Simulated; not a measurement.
# PbCrO3, PBE0: a self-consistent calculation at fixed positions

Program: an electronic-structure code (development build), plane waves with its own PAW datasets. The cell is a known structure type with other elements put in, at an estimated volume. It was generated, and needn't be a real material.

## Input

Lengths are in Å, energies in eV and positions fractional. Keys for the starting density, mixing and convergence are left out.

```yaml
crystal:
  lattice:
    - [3.952379, 0.0, 0.0]
    - [0.0, 3.952379, 0.0]
    - [0.0, 0.0, 4.049197]
  atoms:
    - { symbol: Pb, position: [0.0, 0.0, 0.0] }
    - { symbol: Cr, position: [0.5, 0.5, 0.525], spin: 3.0 }
    - { symbol: O, position: [0.5, 0.5, 0.072] }
    - { symbol: O, position: [0.5, 0.0, 0.572] }
    - { symbol: O, position: [0.0, 0.5, 0.572] }
kpoints:
  mp_grid: { grid: [5, 5, 5], shift: [0, 0, 0] }
magnetization:
  spin_polarized: true
scf:
  occupations: { method: fermi_dirac }
hamiltonian:
  pseudopotentials: { kind: paw }
  xc: pbe0
basis:
  ecutwfc: 420
```

## Result

- Free energy: -16985.2175 eV per cell, -3397.0435 eV per atom (its zero depends on the PAW datasets)
- Energy extrapolated to zero smearing: -16985.2174 eV per cell
- Valence electrons: 46
- k-points at the start of the run: 18
- Spin: collinear
- Total spin moment of the cell: about 2.0 μB

Electrons near each atom are the smooth valence density's integral over a sphere (radii in Å: Pb 1.40, Cr 1.40, O 0.95). The spheres may overlap, only waves up to 11 Å⁻¹ are summed, and the values aren't ionic charges. The spin moments are the program's own, from other spheres that don't overlap.

| Atom | Electrons | Spin moment, μB |
|---|---|---|
| Pb 1 | 11.73 | 0.00 |
| Cr 2 | 13.95 | 1.76 |
| O 3 | 5.66 | -0.11 |
| O 4 | 5.68 | -0.02 |
| O 5 | 5.68 | -0.02 |

Long-wave Fourier components of the smooth valence density, as the integral over the cell of the density times exp(-iG·r), in electrons:

| h k l | d, Å | Re | Im |
|---|---|---|---|
| 0 0 1 | 4.049 | -5.82 | 3.89 |
| 0 1 0 | 3.952 | -6.34 | 0.00 |
| 1 0 0 | 3.952 | -6.34 | 0.00 |
| 0 1 1 | 2.828 | 11.8 | 0.54 |
| 0 1 -1 | 2.828 | 11.8 | -0.54 |
| 1 0 1 | 2.828 | 11.8 | 0.54 |
| 1 0 -1 | 2.828 | 11.8 | -0.54 |
| 1 1 0 | 2.795 | 11.2 | 0.00 |
| 1 -1 0 | 2.795 | 11.3 | 0.00 |
| 1 1 1 | 2.300 | 7.71 | -3.62 |
| 1 1 -1 | 2.300 | 7.71 | 3.62 |
| 1 -1 1 | 2.300 | 7.72 | -3.62 |
| 1 -1 -1 | 2.300 | 7.72 | 3.62 |
| 0 0 2 | 2.025 | 16.4 | -9.33 |

This state isn't known to be the ground state. A hybrid can settle in a wrong state on a partly filled d or f shell, so these values are doubtful.
